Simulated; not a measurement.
# Nd2Pd2Ge2, a composed functional: a self-consistent calculation at fixed positions

Program: an electronic-structure code (development build), plane waves with its own PAW datasets. The cell is a known structure type with other elements put in, at an estimated volume. It was generated, and needn't be a real material.

## Input

Lengths are in Å, energies in eV and positions fractional. Keys for the starting density, mixing and convergence are left out.

```yaml
crystal:
  lattice:
    - [2.132382, 3.693391, 0.0]
    - [-2.132382, 3.693391, 0.0]
    - [0.0, 0.0, 7.759924]
  atoms:
    - { symbol: Nd, position: [0.0, 0.0, 0.5] }
    - { symbol: Nd, position: [0.0, 0.0, 0.0] }
    - { symbol: Pd, position: [0.6667, 0.6666, 0.75] }
    - { symbol: Pd, position: [0.3334, 0.3333, 0.25] }
    - { symbol: Ge, position: [0.3333, 0.3334, 0.75] }
    - { symbol: Ge, position: [0.6666, 0.6667, 0.25] }
kpoints:
  mp_grid: { grid: [5, 5, 3], shift: [0.0, 0.0, 0.0] }
magnetization:
  spin_polarized: false
scf:
  occupations: { method: fermi_dirac, width: 0.041 }
  lower_state_search: "off"
hamiltonian:
  pseudopotentials: { kind: paw }
  xc:
    exchange: { pbe: { weight: 1.0, kappa: 1.073, mu: 0.1089 } }
    correlation: { pbe: { weight: 1.0, beta: 0.0613 } }
basis:
  ecutwfc: 420
```

## Result

- Free energy: -36687.6739 eV per cell, -6114.6123 eV per atom (its zero depends on the PAW datasets)
- Energy extrapolated to zero smearing: -36687.5151 eV per cell
- Valence electrons: 92
- k-points at the start of the run: 18
- Spin: not polarised

Electrons near each atom are the smooth valence density's integral over a sphere (radii in Å: Nd 1.40, Pd 1.40, Ge 1.40). The spheres may overlap, only waves up to 11 Å⁻¹ are summed, and the values aren't ionic charges.

| Atom | Electrons |
|---|---|
| Nd 1 | 11.55 |
| Nd 2 | 11.55 |
| Pd 3 | 17.53 |
| Pd 4 | 17.53 |
| Ge 5 | 13.20 |
| Ge 6 | 13.20 |

Long-wave Fourier components of the smooth valence density, as the integral over the cell of the density times exp(-iG·r), in electrons:

| h k l | d, Å | Re | Im |
|---|---|---|---|
| 0 0 2 | 3.880 | -32.3 | 0.00 |
| 0 1 0 | 3.693 | -7.83 | 0.00 |
| 1 0 0 | 3.693 | -7.83 | 0.00 |
| 1 1 0 | 3.693 | -7.81 | 0.00 |
| 0 1 1 | 3.335 | -4.00 | -0.01 |
| 0 1 -1 | 3.335 | 4.00 | 0.01 |
| 1 0 1 | 3.335 | -4.00 | 0.01 |
| 1 0 -1 | 3.335 | 4.00 | -0.01 |
| 1 1 1 | 3.335 | 4.00 | 0.00 |
| 1 1 -1 | 3.335 | -4.00 | 0.00 |
| 0 1 2 | 2.675 | 30.6 | 0.00 |
| 0 1 -2 | 2.675 | 30.6 | 0.00 |
| 1 0 2 | 2.675 | 30.6 | 0.00 |
| 1 0 -2 | 2.675 | 30.6 | 0.00 |

This state isn't known to be the ground state. Spin polarisation was switched off, and a magnetic state may lie much lower.
